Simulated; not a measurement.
# Yb4O4Br4, PBE +U: a self-consistent calculation at fixed positions

Program: an electronic-structure code (development build), plane waves with its own PAW datasets. The cell is a known structure type with other elements put in, at an estimated volume. It was generated, and needn't be a real material.

## Input

Lengths are in Å, energies in eV and positions fractional. Keys for the starting density, mixing and convergence are left out.

```yaml
crystal:
  lattice:
    - [4.07044056, 0.0, 0.0]
    - [0.0, 4.07044056, 0.0]
    - [0.0, 0.0, 15.32437066]
  atoms:
    - { symbol: Yb, position: [0.0, 0.5, 0.08] }
    - { symbol: Yb, position: [0.0, 0.5, 0.58] }
    - { symbol: Yb, position: [0.5, 0.0, 0.42] }
    - { symbol: Yb, position: [0.5, 0.0, 0.92] }
    - { symbol: O, position: [0.0, 0.0, 0.0] }
    - { symbol: O, position: [0.0, 0.0, 0.5] }
    - { symbol: O, position: [0.5, 0.5, 0.0] }
    - { symbol: O, position: [0.5, 0.5, 0.5] }
    - { symbol: Br, position: [0.0, 0.5, 0.32] }
    - { symbol: Br, position: [0.0, 0.5, 0.82] }
    - { symbol: Br, position: [0.5, 0.0, 0.18] }
    - { symbol: Br, position: [0.5, 0.0, 0.68] }
kpoints:
  mp_grid: { grid: [5, 5, 2], shift: [0.5, 0.5, 0.5] }
magnetization:
  spin_polarized: true
scf:
  occupations: { method: fermi_dirac, width: 0.032 }
hamiltonian:
  pseudopotentials: { kind: paw }
  xc: pbe
  hubbard:
    projectors: all-electron-ortho-atomic
    sites: [{ species: Yb, l: f, u_eff: 3.78 }]
basis:
  ecutwfc: 420
```

## Result

- Free energy: -68597.6674 eV per cell, -5716.4723 eV per atom (its zero depends on the PAW datasets)
- Energy extrapolated to zero smearing: -68597.6615 eV per cell
- Valence electrons: 148
- k-points at the start of the run: 6
- Spin: collinear
- Total spin moment of the cell: about 4.0 μB

Electrons near each atom are the smooth valence density's integral over a sphere (radii in Å: Yb 1.40, O 0.95, Br 1.40). The spheres may overlap, only waves up to 11 Å⁻¹ are summed, and the values aren't ionic charges. The spin moments are the program's own, from other spheres that don't overlap.

| Atom | Electrons | Spin moment, μB |
|---|---|---|
| Yb 1 | 21.77 | 0.80 |
| Yb 2 | 21.77 | 0.80 |
| Yb 3 | 21.77 | 0.80 |
| Yb 4 | 21.77 | 0.80 |
| O 5 | 5.61 | 0.16 |
| O 6 | 5.61 | 0.16 |
| O 7 | 5.61 | 0.16 |
| O 8 | 5.61 | 0.16 |
| Br 9 | 6.08 | 0.03 |
| Br 10 | 6.08 | 0.03 |
| Br 11 | 6.08 | 0.03 |
| Br 12 | 6.08 | 0.03 |

Long-wave Fourier components of the smooth valence density, as its integral over the cell times exp(-iG·r), in electrons:

| h k l | d, Å | Re | Im |
|---|---|---|---|
| 0 0 2 | 7.662 | 55.1 | 0.00 |
| 0 0 4 | 3.831 | -13.6 | 0.00 |
| 0 1 2 | 3.595 | 0.00 | 48.4 |
| 0 1 -2 | 3.595 | 0.00 | -48.4 |
| 1 0 2 | 3.595 | 0.00 | -48.4 |
| 1 0 -2 | 3.595 | 0.00 | 48.4 |
| 1 1 0 | 2.878 | -56.3 | 0.00 |
| 1 -1 0 | 2.878 | -56.3 | 0.00 |
| 0 1 4 | 2.790 | 0.00 | 66.2 |
| 0 1 -4 | 2.790 | 0.00 | -66.2 |
| 1 0 4 | 2.790 | 0.00 | -66.2 |
| 1 0 -4 | 2.790 | 0.00 | 66.2 |
| 1 1 2 | 2.694 | -10.0 | 0.00 |
| 1 1 -2 | 2.694 | -10.0 | 0.00 |

This state isn't known to be the ground state.
